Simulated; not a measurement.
# Zr2Ge2Br2, a composed functional: a self-consistent calculation at fixed positions

Program: an electronic-structure code (development build), plane waves with its own PAW datasets. The cell is a known structure type with other elements put in, at an estimated volume. It was generated, and needn't be a real material.

## Input

Lengths are in Å, energies in eV and positions fractional. Keys for the starting density, mixing and convergence are left out.

```yaml
crystal:
  lattice:
    - [4.43432, 0.0, 0.0]
    - [0.0, 3.857944, 0.0]
    - [0.0, 0.0, 9.37391]
  atoms:
    - { symbol: Zr, position: [0.0, 0.5, 0.095] }
    - { symbol: Zr, position: [0.5, 0.0, 0.905] }
    - { symbol: Ge, position: [0.0, 0.0, 0.965] }
    - { symbol: Ge, position: [0.5, 0.5, 0.035] }
    - { symbol: Br, position: [0.0, 0.0, 0.35] }
    - { symbol: Br, position: [0.5, 0.5, 0.65] }
kpoints:
  mp_grid: { grid: [3, 4, 1], shift: [0, 0, 0] }
magnetization:
  spin_polarized: false
scf:
  occupations: { method: cold, width: 0.1748 }
hamiltonian:
  pseudopotentials: { kind: paw }
  xc:
    exchange: pbe
    correlation: pbe
    exx: { coeff: 0.373, omega: 0.171 }
basis:
  ecutwfc: 420
```

## Result

The hybrid ran on the mesh above. Its free energy and density were then corrected to a 4×5×2 mesh, by adding the change that a PBE run showed between the two meshes.

- Free energy: -22535.7877 eV per cell, -3755.9646 eV per atom (its zero depends on the PAW datasets)
- Valence electrons: 66
- k-points at the start of the run: 6
- Spin: not polarised

Electrons near each atom are the smooth valence density's integral over a sphere (radii in Å: Zr 1.40, Ge 1.40, Br 1.40). The spheres may overlap, only waves up to 11 Å⁻¹ are summed, and the values aren't ionic charges.

| Atom | Electrons |
|---|---|
| Zr 1 | 10.68 |
| Zr 2 | 10.68 |
| Ge 3 | 14.13 |
| Ge 4 | 14.13 |
| Br 5 | 6.00 |
| Br 6 | 6.00 |

Long-wave Fourier components of the smooth valence density, as its integral over the cell times exp(-iG·r), in electrons:

| h k l | d, Å | Re | Im |
|---|---|---|---|
| 0 0 1 | 9.374 | 36.5 | 0.00 |
| 0 0 2 | 4.687 | 24.9 | 0.00 |
| 1 0 1 | 4.008 | 0.00 | -10.7 |
| 1 0 -1 | 4.008 | 0.00 | 10.7 |
| 0 1 1 | 3.568 | 0.00 | 6.19 |
| 0 1 -1 | 3.568 | 0.00 | -6.19 |
| 1 0 2 | 3.221 | 0.00 | 2.72 |
| 1 0 -2 | 3.221 | 0.00 | -2.72 |
| 0 0 3 | 3.125 | 19.6 | 0.00 |
| 0 1 2 | 2.979 | 0.00 | 24.4 |
| 0 1 -2 | 2.979 | 0.00 | -24.4 |
| 1 1 0 | 2.911 | 13.0 | 0.00 |
| 1 -1 0 | 2.911 | 13.0 | 0.00 |
| 1 1 1 | 2.780 | 6.43 | 0.00 |

This state isn't known to be the ground state.
